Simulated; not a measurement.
# Rh3BCu, r2SCAN +U: a self-consistent calculation at fixed positions

Program: an electronic-structure code (development build), plane waves with its own PAW datasets. The cell is a known structure type with other elements put in, at an estimated volume. It was generated, and needn't be a real material.

## Input

Lengths are in Å, energies in eV and positions fractional. Keys for the starting density, mixing and convergence are left out.

```yaml
crystal:
  lattice:
    - [3.929955, 0.0, 0.0]
    - [0.0, 3.929955, 0.0]
    - [0.0, 0.0, 3.929955]
  atoms:
    - { symbol: Rh, position: [0.0, 0.5, 0.5] }
    - { symbol: Rh, position: [0.5, 0.0, 0.5] }
    - { symbol: Rh, position: [0.5, 0.5, 0.0] }
    - { symbol: B, position: [0.5, 0.5, 0.5] }
    - { symbol: Cu, position: [0.0, 0.0, 0.0] }
kpoints:
  mp_grid: { grid: [5, 5, 5], shift: [0.5, 0.5, 0.5] }
magnetization:
  spin_polarized: false
scf:
  occupations: { method: methfessel_paxton, width: 0.0115 }
  lower_state_search: "off"
hamiltonian:
  pseudopotentials: { kind: paw }
  xc: r2scan
  hubbard:
    projectors: all-electron-ortho-atomic
    sites:
      - { species: Cu, l: d, u_eff: 5.07 }
      - { species: Rh, l: d, u_eff: 2.79 }
basis:
  ecutwfc: 500
```

## Result

- Free energy: -26026.7698 eV per cell, -5205.3540 eV per atom (its zero depends on the PAW datasets)
- Energy extrapolated to zero smearing: -26026.7698 eV per cell
- Valence electrons: 73
- k-points at the start of the run: 10
- Spin: not polarised

Electrons near each atom are the smooth valence density's integral over a sphere (radii in Å: Rh 1.40, B 1.15, Cu 1.40). The spheres may overlap, only waves up to 11 Å⁻¹ are summed, and the values aren't ionic charges.

| Atom | Electrons |
|---|---|
| Rh 1 | 16.72 |
| Rh 2 | 16.72 |
| Rh 3 | 16.72 |
| B 4 | 4.16 |
| Cu 5 | 18.51 |

Eigenvalues of the Hubbard occupation matrices (for one spin):

- Rh 1 4d: 0.75 0.75 0.85 0.89 0.93
- Rh 2 4d: 0.75 0.75 0.85 0.89 0.93
- Rh 3 4d: 0.75 0.75 0.85 0.89 0.93
- Cu 5 3d: 0.98 0.98 0.99 0.99 0.99

Long-wave Fourier components of the smooth valence density, as its integral over the cell times exp(-iG·r), in electrons:

| h k l | d, Å | Re | Im |
|---|---|---|---|
| 0 0 1 | 3.930 | 1.46 | 0.00 |
| 0 1 0 | 3.930 | 1.46 | 0.00 |
| 1 0 0 | 3.930 | 1.46 | 0.00 |
| 0 1 1 | 2.779 | 5.27 | 0.00 |
| 0 1 -1 | 2.779 | 5.27 | 0.00 |
| 1 0 1 | 2.779 | 5.27 | 0.00 |
| 1 0 -1 | 2.779 | 5.27 | 0.00 |
| 1 1 0 | 2.779 | 5.27 | 0.00 |
| 1 -1 0 | 2.779 | 5.27 | 0.00 |
| 1 1 1 | 2.269 | 35.7 | 0.00 |
| 1 1 -1 | 2.269 | 35.7 | 0.00 |
| 1 -1 1 | 2.269 | 35.7 | 0.00 |
| 1 -1 -1 | 2.269 | 35.7 | 0.00 |
| 0 0 2 | 1.965 | 31.3 | 0.00 |

This state isn't known to be the ground state.
